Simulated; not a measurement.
# Pd2Cu2Se10Cs2, a composed functional: a self-consistent calculation at fixed positions

Program: an electronic-structure code (development build), plane waves with its own PAW datasets. The cell is a known structure type with other elements put in, then strained and with its atoms displaced. It was generated, and needn't be a real material.

## Input

Lengths are in Å, energies in eV and positions fractional. Keys for the starting density, mixing and convergence are left out.

```yaml
crystal:
  lattice:
    - [6.251606, 0.096949, 0.002368]
    - [0.112671, 7.206387, -0.043271]
    - [-1.908965, -0.081978, 8.828235]
  atoms:
    - { symbol: Pd, position: [0.522735, 0.982415, 0.513394] }
    - { symbol: Pd, position: [0.484071, 0.514147, 0.508188] }
    - { symbol: Cu, position: [0.107553, 0.237351, 0.61205] }
    - { symbol: Cu, position: [0.899397, 0.759002, 0.403715] }
    - { symbol: Se, position: [0.735524, 0.255651, 0.63314] }
    - { symbol: Se, position: [0.283784, 0.748605, 0.356158] }
    - { symbol: Se, position: [0.706733, 0.248561, 0.899121] }
    - { symbol: Se, position: [0.286693, 0.760298, 0.100255] }
    - { symbol: Se, position: [0.024373, 0.7391, 0.672122] }
    - { symbol: Se, position: [0.963419, 0.246985, 0.343244] }
    - { symbol: Se, position: [0.328371, 0.009845, 0.726639] }
    - { symbol: Se, position: [0.707721, 0.489045, 0.294564] }
    - { symbol: Se, position: [0.687437, 0.00445, 0.285614] }
    - { symbol: Se, position: [0.300281, 0.517455, 0.72486] }
    - { symbol: Cs, position: [0.273223, 0.24377, 0.056895] }
    - { symbol: Cs, position: [0.714982, 0.733475, 0.95259] }
kpoints:
  mp_grid: { grid: [3, 3, 2], shift: [0.5, 0.0, 0.0] }
magnetization:
  spin_polarized: false
scf:
  occupations: { method: fermi_dirac }
  lower_state_search: "off"
hamiltonian:
  pseudopotentials: { kind: paw }
  xc: { exchange: r2scan, correlation: pbe }
basis:
  ecutwfc: 500
```

## Result

- Free energy: -93385.8733 eV per cell, -5836.6171 eV per atom (its zero depends on the PAW datasets)
- Energy extrapolated to zero smearing: -93385.8691 eV per cell
- Valence electrons: 252
- k-points at the start of the run: 10
- Spin: not polarised

Electrons near each atom are the smooth valence density's integral over a sphere (radii in Å: Pd 1.40, Cu 1.40, Se 1.40, Cs 1.40). The spheres may overlap, only waves up to 11 Å⁻¹ are summed, and the values aren't ionic charges.

| Atom | Electrons |
|---|---|
| Pd 1 | 17.34 |
| Pd 2 | 17.39 |
| Cu 3 | 18.79 |
| Cu 4 | 18.69 |
| Se 5 | 15.09 |
| Se 6 | 15.26 |
| Se 7 | 14.97 |
| Se 8 | 15.06 |
| Se 9 | 15.06 |
| Se 10 | 15.10 |
| Se 11 | 15.05 |
| Se 12 | 15.11 |
| Se 13 | 15.09 |
| Se 14 | 15.18 |
| Cs 15 | 6.72 |
| Cs 16 | 6.73 |

Long-wave Fourier components of the smooth valence density, as its integral over the cell times exp(-iG·r), in electrons:

| h k l | d, Å | Re | Im |
|---|---|---|---|
| 0 0 1 | 8.829 | -70.9 | 4.11 |
| 0 1 0 | 7.203 | 1.76 | 2.58 |
| 1 0 0 | 6.109 | -10.2 | 1.96 |
| 0 1 -1 | 5.614 | -28.7 | -0.59 |
| 1 0 -1 | 5.607 | -33.5 | -3.67 |
| 0 1 1 | 5.549 | 29.2 | -3.33 |
| 1 1 0 | 4.725 | 25.4 | -1.40 |
| 1 -1 0 | 4.596 | -30.4 | 5.32 |
| 1 0 1 | 4.591 | 20.1 | -6.41 |
| 1 1 -1 | 4.497 | 18.7 | 3.70 |
| 0 0 2 | 4.414 | -11.0 | 0.41 |
| 1 -1 -1 | 4.355 | -19.3 | -8.29 |
| 1 0 -2 | 4.000 | 27.8 | 3.78 |
| 1 1 1 | 3.898 | -4.30 | -4.21 |

This state isn't known to be the ground state.
